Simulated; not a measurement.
# TmF2, PBE +U with spin-orbit coupling: a self-consistent calculation at fixed positions

Program: an electronic-structure code (development build), plane waves with its own PAW datasets. The cell is a known structure type with other elements put in, at an estimated volume, with no exact symmetry. It was generated, and needn't be a real material.

## Input

Lengths are in Å, energies in eV and positions fractional. Keys for the starting density, mixing and convergence are left out.

```yaml
crystal:
  lattice:
    - [0.0, 2.8651324, 2.8651324]
    - [2.8651324, 0.0, 2.8651324]
    - [2.8651324, 2.8651324, 0.0]
  atoms:
    - { symbol: Tm, position: [0.994333513, 0.019089937, 0.000953649] }
    - { symbol: F, position: [0.258727268, 0.238131074, 0.254766028] }
    - { symbol: F, position: [0.723297545, 0.748175737, 0.751407717] }
kpoints:
  mp_grid: { grid: [5, 5, 5], shift: [0.0, 0.0, 0.0] }
magnetization:
  noncollinear: true
  spin_orbit: true
scf:
  occupations: { method: fermi_dirac }
hamiltonian:
  pseudopotentials: { kind: paw_fr }
  xc: pbe
  hubbard:
    projectors: all-electron-ortho-atomic
    sites: [{ species: Tm, l: f, u_eff: 4.62 }]
basis:
  ecutwfc: 420
```

## Result

- Free energy: -14547.4382 eV per cell, -4849.1461 eV per atom (its zero depends on the PAW datasets)
- Energy extrapolated to zero smearing: -14547.3648 eV per cell
- Valence electrons: 37
- k-points at the start of the run: 63
- Spin: spinor wavefunctions, with every site's spin moment under 0.01 μB

Electrons near each atom are the smooth valence density's integral over a sphere (radii in Å: Tm 1.40, F 0.96). The spheres may overlap, only waves up to 11 Å⁻¹ are summed, and the values aren't ionic charges.

| Atom | Electrons |
|---|---|
| Tm 1 | 20.85 |
| F 2 | 6.70 |
| F 3 | 6.71 |

Eigenvalues of the Hubbard occupation matrices (spin and orbital together):

- Tm 1 4f: 0.44 0.44 1.00 1.00 1.00 1.00 1.00 1.00 1.00 1.00 1.00 1.00 1.00 1.00

Long-wave Fourier components of the smooth valence density, as its integral over the cell times exp(-iG·r), in electrons:

| h k l | d, Å | Re | Im |
|---|---|---|---|
| 0 0 1 | 3.308 | 16.6 | -0.10 |
| 0 1 0 | 3.308 | 17.0 | -1.98 |
| 1 0 0 | 3.308 | 15.4 | 0.52 |
| 1 1 1 | 3.308 | 17.7 | -1.42 |
| 0 1 1 | 2.865 | 4.60 | -2.21 |
| 1 0 1 | 2.865 | 4.80 | 0.06 |
| 1 1 0 | 2.865 | 4.76 | -2.38 |
| 0 1 -1 | 2.026 | 19.9 | -0.85 |
| 1 0 -1 | 2.026 | 20.0 | 1.11 |
| 1 1 2 | 2.026 | 19.9 | -0.66 |
| 1 2 1 | 2.026 | 19.7 | -1.49 |
| 1 -1 0 | 2.026 | 19.8 | 1.96 |
| 2 1 1 | 2.026 | 19.8 | 0.43 |
| 0 1 2 | 1.728 | 9.87 | -1.32 |

A later search on this cell and these settings reached a state 423 meV per atom lower, so the state above isn't the ground state. An open f shell has many self-consistent states, and a run often ends in a higher one.
